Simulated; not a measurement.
# Tl3Pt3, r2SCAN: a self-consistent calculation at fixed positions

Program: an electronic-structure code (development build), plane waves with its own PAW datasets. The cell is a known structure type with other elements put in, at an estimated volume, with no exact symmetry. It was generated, and needn't be a real material.

## Input

Lengths are in Å, energies in eV and positions fractional. Keys for the starting density, mixing and convergence are left out.

```yaml
crystal:
  lattice:
    - [2.80104029, 4.87010645, 0.00255832]
    - [-2.81667569, 4.87913369, 0.00330158]
    - [-0.00061504, 0.00280073, 4.65448632]
  atoms:
    - { symbol: Tl, position: [0.465462, 0.51842, 0.949854] }
    - { symbol: Tl, position: [0.544648, 0.957193, 0.014742] }
    - { symbol: Tl, position: [0.003872, 0.515435, 0.991926] }
    - { symbol: Pt, position: [0.028823, 0.003776, 0.027745] }
    - { symbol: Pt, position: [0.315419, 0.346498, 0.48965] }
    - { symbol: Pt, position: [0.649848, 0.649978, 0.487137] }
kpoints:
  mp_grid: { grid: [4, 4, 4], shift: [0.5, 0.0, 0.5] }
magnetization:
  spin_polarized: false
scf:
  occupations: { method: fermi_dirac }
  lower_state_search: "off"
hamiltonian:
  pseudopotentials: { kind: paw }
  xc: r2scan
basis:
  ecutwfc: 500
```

## Result

- Free energy: -71981.2277 eV per cell, -11996.8713 eV per atom (its zero depends on the PAW datasets)
- Energy extrapolated to zero smearing: -71981.1699 eV per cell
- Valence electrons: 93
- k-points at the start of the run: 32
- Spin: not polarised

Electrons near each atom are the smooth valence density's integral over a sphere (radii in Å: Tl 1.40, Pt 1.40). The spheres may overlap, only waves up to 11 Å⁻¹ are summed, and the values aren't ionic charges.

| Atom | Electrons |
|---|---|
| Tl 1 | 11.67 |
| Tl 2 | 11.60 |
| Tl 3 | 11.64 |
| Pt 4 | 16.95 |
| Pt 5 | 16.92 |
| Pt 6 | 16.96 |

Long-wave Fourier components of the smooth valence density, as its integral over the cell times exp(-iG·r), in electrons:

| h k l | d, Å | Re | Im |
|---|---|---|---|
| 1 1 0 | 4.875 | -7.66 | -2.17 |
| 0 1 0 | 4.874 | -12.4 | 4.22 |
| 1 0 0 | 4.861 | -9.27 | -3.89 |
| 0 0 1 | 4.654 | 13.7 | -1.99 |
| 1 1 1 | 3.368 | 12.6 | 1.92 |
| 0 1 1 | 3.368 | 18.1 | -0.96 |
| 0 1 -1 | 3.365 | 18.1 | 8.03 |
| 1 1 -1 | 3.364 | 14.5 | -0.84 |
| 1 0 1 | 3.362 | 17.0 | -2.89 |
| 1 0 -1 | 3.361 | 16.2 | 1.92 |
| 1 2 0 | 2.817 | 23.6 | -2.67 |
| 2 1 0 | 2.809 | 23.0 | -2.20 |
| 1 -1 0 | 2.809 | 24.6 | 5.36 |
| 2 2 0 | 2.437 | 12.7 | -6.44 |

This state isn't known to be the ground state.
